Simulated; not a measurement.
# Cu2O4Ga2, r2SCAN +U: a self-consistent calculation at fixed positions

Program: an electronic-structure code (development build), plane waves with its own PAW datasets. The cell matches entry 1531589 of the Crystallography Open Database, at 1.007 times its volume per atom.

## Input

Lengths are in Å, energies in eV and positions fractional. Keys for the starting density, mixing and convergence are left out.

```yaml
crystal:
  lattice:
    - [3.0181668, 0.0, 0.0]
    - [-1.5090834, 2.61380662, 0.0]
    - [0.0, 0.0, 11.46813169]
  atoms:
    - { symbol: Cu, position: [0.3333, 0.6667, 0.25] }
    - { symbol: Cu, position: [0.6666, 0.3333, 0.75] }
    - { symbol: O, position: [0.3333, 0.6667, 0.0882] }
    - { symbol: O, position: [0.6666, 0.3333, 0.5882] }
    - { symbol: O, position: [0.3333, 0.6667, 0.4118] }
    - { symbol: O, position: [0.6667, 0.3334, 0.9118] }
    - { symbol: Ga, position: [0.0, 0.0, 0.0] }
    - { symbol: Ga, position: [0.0, 0.0, 0.5] }
kpoints:
  mp_grid: { grid: [7, 7, 2], shift: [0.0, 0.0, 0.0] }
magnetization:
  spin_polarized: true
scf:
  occupations: { method: gaussian, width: 0.0406 }
hamiltonian:
  pseudopotentials: { kind: paw }
  xc: r2scan
  hubbard:
    projectors: atomic
    sites: [{ species: Cu, l: d, u: 2.07, j: 0.9 }]
basis:
  ecutwfc: 500
```

## Result

- Free energy: -23118.6855 eV per cell, -2889.8357 eV per atom (its zero depends on the PAW datasets)
- Energy extrapolated to zero smearing: -23118.6855 eV per cell
- Valence electrons: 88
- k-points at the start of the run: 50
- Spin: collinear, with every site's spin moment under 0.01 μB

Electrons near each atom are the smooth valence density's integral over a sphere (radii in Å: Cu 1.40, O 0.95, Ga 1.40). The spheres may overlap, only waves up to 11 Å⁻¹ are summed, and the values aren't ionic charges.

| Atom | Electrons |
|---|---|
| Cu 1 | 18.89 |
| Cu 2 | 18.89 |
| O 3 | 5.79 |
| O 4 | 5.78 |
| O 5 | 5.78 |
| O 6 | 5.79 |
| Ga 7 | 12.71 |
| Ga 8 | 12.71 |

Long-wave Fourier components of the smooth valence density, as the integral over the cell of the density times exp(-iG·r), in electrons:

| h k l | d, Å | Re | Im |
|---|---|---|---|
| 0 0 2 | 5.734 | -2.20 | 0.00 |
| 0 0 4 | 2.867 | 35.7 | 0.00 |
| 1 0 0 | 2.614 | -5.07 | -0.01 |
| 1 -1 0 | 2.614 | -5.07 | -0.01 |
| 0 1 0 | 2.614 | -5.06 | 0.00 |
| 1 0 1 | 2.549 | -30.5 | -0.01 |
| 1 0 -1 | 2.549 | 30.5 | 0.01 |
| 1 -1 1 | 2.549 | 30.5 | 0.01 |
| 1 -1 -1 | 2.549 | -30.5 | -0.01 |
| 0 1 1 | 2.549 | 30.5 | 0.00 |
| 0 1 -1 | 2.549 | -30.5 | 0.00 |
| 1 0 2 | 2.378 | 25.3 | 0.01 |
| 1 0 -2 | 2.378 | 25.3 | 0.00 |
| 1 -1 2 | 2.378 | 25.3 | 0.00 |

This state isn't known to be the ground state.
